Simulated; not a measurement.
# SnLiPd2, r2SCAN: a self-consistent calculation at fixed positions

Program: an electronic-structure code (development build), plane waves with its own PAW datasets. The cell is strained, with displaced atoms. It was generated, and needn't be a real material.

## Input

Lengths are in Å, energies in eV and positions fractional. Keys for the starting density, mixing and convergence are left out.

```yaml
crystal:
  lattice:
    - [-0.012586, 3.048616, 3.061748]
    - [3.187746, -0.048646, 3.097808]
    - [3.081748, 2.978679, 0.057352]
  atoms:
    - { symbol: Sn, position: [0.040033, 0.999281, 0.954796] }
    - { symbol: Li, position: [0.504684, 0.45843, 0.541514] }
    - { symbol: Pd, position: [0.228902, 0.230114, 0.201374] }
    - { symbol: Pd, position: [0.738418, 0.73506, 0.745861] }
kpoints:
  mp_grid: { grid: [5, 5, 5], shift: [0.5, 0.5, 0.0] }
magnetization:
  spin_polarized: false
scf:
  occupations: { method: fermi_dirac }
  lower_state_search: "off"
hamiltonian:
  pseudopotentials: { kind: paw }
  xc: r2scan
basis:
  ecutwfc: 500
```

## Result

- Free energy: -20217.0156 eV per cell, -5054.2539 eV per atom (its zero depends on the PAW datasets)
- Energy extrapolated to zero smearing: -20216.9899 eV per cell
- Valence electrons: 53
- k-points at the start of the run: 63
- Spin: not polarised

Electrons near each atom are the smooth valence density's integral over a sphere (radii in Å: Sn 1.40, Li 1.40, Pd 1.40). The spheres may overlap, only waves up to 11 Å⁻¹ are summed, and the values aren't ionic charges.

| Atom | Electrons |
|---|---|
| Sn 1 | 12.65 |
| Li 2 | 3.27 |
| Pd 3 | 17.58 |
| Pd 4 | 17.51 |

Long-wave Fourier components of the smooth valence density, as the integral over the cell of the density times exp(-iG·r), in electrons:

| h k l | d, Å | Re | Im |
|---|---|---|---|
| 0 1 0 | 3.623 | 7.81 | -0.46 |
| 1 0 0 | 3.569 | 7.72 | -2.17 |
| 1 1 1 | 3.549 | 2.67 | -1.38 |
| 0 0 1 | 3.462 | 10.4 | 3.69 |
| 0 1 1 | 3.138 | -13.0 | -4.11 |
| 1 1 0 | 3.050 | -13.3 | -6.62 |
| 1 0 1 | 3.036 | -12.4 | -6.51 |
| 1 -1 0 | 2.225 | 24.4 | -2.07 |
| 1 2 1 | 2.221 | 22.3 | 8.48 |
| 2 1 1 | 2.160 | 21.5 | 6.16 |
| 1 0 -1 | 2.155 | 22.7 | -3.61 |
| 0 1 -1 | 2.143 | 23.0 | -1.73 |
| 1 1 2 | 2.141 | 20.1 | 9.37 |
| 0 2 1 | 1.917 | 1.08 | 0.15 |

This state isn't known to be the ground state.
